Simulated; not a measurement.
# Zr4C2S2, a composed functional: a self-consistent calculation at fixed positions

Program: an electronic-structure code (development build), plane waves with its own PAW datasets. The cell is strained, with displaced atoms. It was generated, and needn't be a real material.

## Input

Lengths are in Å, energies in eV and positions fractional. Keys for the starting density, mixing and convergence are left out.

```yaml
crystal:
  lattice:
    - [1.707829, 3.128712, -0.081753]
    - [-1.671112, 3.107513, -0.017726]
    - [-0.228316, -0.204809, 12.527248]
  atoms:
    - { symbol: Zr, position: [0.302771, 0.368393, 0.095692] }
    - { symbol: Zr, position: [0.664578, 0.658168, 0.598247] }
    - { symbol: Zr, position: [0.294654, 0.345756, 0.399666] }
    - { symbol: Zr, position: [0.679699, 0.652692, 0.897825] }
    - { symbol: C, position: [0.008814, 0.001059, 0.001834] }
    - { symbol: C, position: [0.009964, 0.991305, 0.498447] }
    - { symbol: S, position: [0.667195, 0.673412, 0.2491] }
    - { symbol: S, position: [0.327894, 0.336386, 0.746489] }
kpoints:
  mp_grid: { grid: [6, 6, 2], shift: [0.5, 0.5, 0.0] }
magnetization:
  spin_polarized: false
scf:
  occupations: { method: fermi_dirac }
  lower_state_search: "off"
hamiltonian:
  pseudopotentials: { kind: paw }
  xc: { exchange: r2scan, correlation: pbe }
basis:
  ecutwfc: 500
```

## Result

- Free energy: -19105.6729 eV per cell, -2388.2091 eV per atom (its zero depends on the PAW datasets)
- Energy extrapolated to zero smearing: -19105.6414 eV per cell
- Valence electrons: 68
- k-points at the start of the run: 36
- Spin: not polarised

Electrons near each atom are the smooth valence density's integral over a sphere (radii in Å: Zr 1.40, C 1.06, S 1.32). The spheres may overlap, only waves up to 11 Å⁻¹ are summed, and the values aren't ionic charges.

| Atom | Electrons |
|---|---|
| Zr 1 | 10.09 |
| Zr 2 | 10.07 |
| Zr 3 | 10.06 |
| Zr 4 | 10.03 |
| C 5 | 3.86 |
| C 6 | 3.85 |
| S 7 | 5.53 |
| S 8 | 5.54 |

Long-wave Fourier components of the smooth valence density, as the integral over the cell of the density times exp(-iG·r), in electrons:

| h k l | d, Å | Re | Im |
|---|---|---|---|
| 0 0 1 | 12.516 | -0.07 | 0.17 |
| 0 0 2 | 6.258 | 10.0 | 0.06 |
| 0 0 3 | 4.172 | 0.32 | -0.37 |
| 0 0 4 | 3.129 | -8.54 | -0.74 |
| 1 1 0 | 3.117 | -10.4 | -0.83 |
| 1 1 -1 | 3.047 | -6.73 | 0.06 |
| 1 1 1 | 3.002 | 7.70 | 1.19 |
| 1 0 0 | 2.983 | -6.61 | -1.15 |
| 0 1 0 | 2.955 | -11.3 | 0.75 |
| 1 0 -1 | 2.934 | 7.96 | 1.35 |
| 0 1 1 | 2.887 | -6.84 | 0.22 |
| 1 0 1 | 2.871 | -7.42 | -0.96 |
| 0 1 -1 | 2.865 | 5.54 | -0.05 |
| 1 1 -2 | 2.826 | 3.07 | 1.02 |

This state isn't known to be the ground state.
